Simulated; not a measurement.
# Rh3Er3Sn3, PBE: a self-consistent calculation at fixed positions

Program: an electronic-structure code (development build), plane waves with its own PAW datasets. The cell is a known structure type with other elements put in, then strained and with its atoms displaced. It was generated, and needn't be a real material.

## Input

Lengths are in Å, energies in eV and positions fractional. Keys for the starting density, mixing and convergence are left out.

```yaml
crystal:
  lattice:
    - [7.253448, 0.009445, 0.009968]
    - [-3.618544, 6.273127, -0.018738]
    - [0.005329, -0.008491, 3.878661]
  atoms:
    - { symbol: Rh, position: [0.333627, 0.66793, 0.993909] }
    - { symbol: Rh, position: [0.670923, 0.333085, 0.999105] }
    - { symbol: Er, position: [0.608117, 0.005594, 0.499409] }
    - { symbol: Er, position: [0.38752, 0.392769, 0.494629] }
    - { symbol: Er, position: [0.996068, 0.606539, 0.50022] }
    - { symbol: Rh, position: [0.997732, 0.999805, 0.496417] }
    - { symbol: Sn, position: [0.271926, 0.010256, 0.001796] }
    - { symbol: Sn, position: [0.738637, 0.738061, 0.998134] }
    - { symbol: Sn, position: [0.004368, 0.268595, 0.001347] }
kpoints:
  mp_grid: { grid: [3, 3, 5], shift: [0.0, 0.0, 0.5] }
magnetization:
  spin_polarized: false
scf:
  occupations: { method: fermi_dirac }
  lower_state_search: "off"
hamiltonian:
  pseudopotentials: { kind: paw }
  xc: pbe
basis:
  ecutwfc: 420
```

## Result

- Free energy: -73546.0180 eV per cell, -8171.7798 eV per atom (its zero depends on the PAW datasets)
- Energy extrapolated to zero smearing: -73545.2054 eV per cell
- Valence electrons: 159
- k-points at the start of the run: 23
- Spin: not polarised

Electrons near each atom are the smooth valence density's integral over a sphere (radii in Å: Rh 1.40, Er 1.40, Sn 1.40). The spheres may overlap, only waves up to 11 Å⁻¹ are summed, and the values aren't ionic charges.

| Atom | Electrons |
|---|---|
| Rh 1 | 16.38 |
| Rh 2 | 16.41 |
| Er 3 | 20.14 |
| Er 4 | 20.15 |
| Er 5 | 20.14 |
| Rh 6 | 16.52 |
| Sn 7 | 12.49 |
| Sn 8 | 12.49 |
| Sn 9 | 12.51 |

Long-wave Fourier components of the smooth valence density, as its integral over the cell times exp(-iG·r), in electrons:

| h k l | d, Å | Re | Im |
|---|---|---|---|
| 1 0 0 | 6.288 | -0.68 | 0.25 |
| 0 1 0 | 6.278 | -1.24 | -1.42 |
| 1 -1 0 | 6.274 | -1.49 | 0.20 |
| 0 0 1 | 3.879 | -7.84 | -0.41 |
| 1 1 0 | 3.629 | 2.22 | 16.2 |
| 2 -1 0 | 3.627 | 6.30 | -16.9 |
| 1 -2 0 | 3.621 | 3.93 | 14.1 |
| 0 1 -1 | 3.306 | -6.46 | 0.35 |
| 1 -1 1 | 3.306 | -7.71 | -0.87 |
| 1 0 1 | 3.301 | -7.89 | -0.36 |
| 1 0 -1 | 3.301 | -7.53 | -0.11 |
| 0 1 1 | 3.293 | -8.15 | -0.21 |
| 1 -1 -1 | 3.292 | -7.12 | 0.92 |
| 2 0 0 | 3.144 | 11.9 | 2.19 |

This state isn't known to be the ground state.
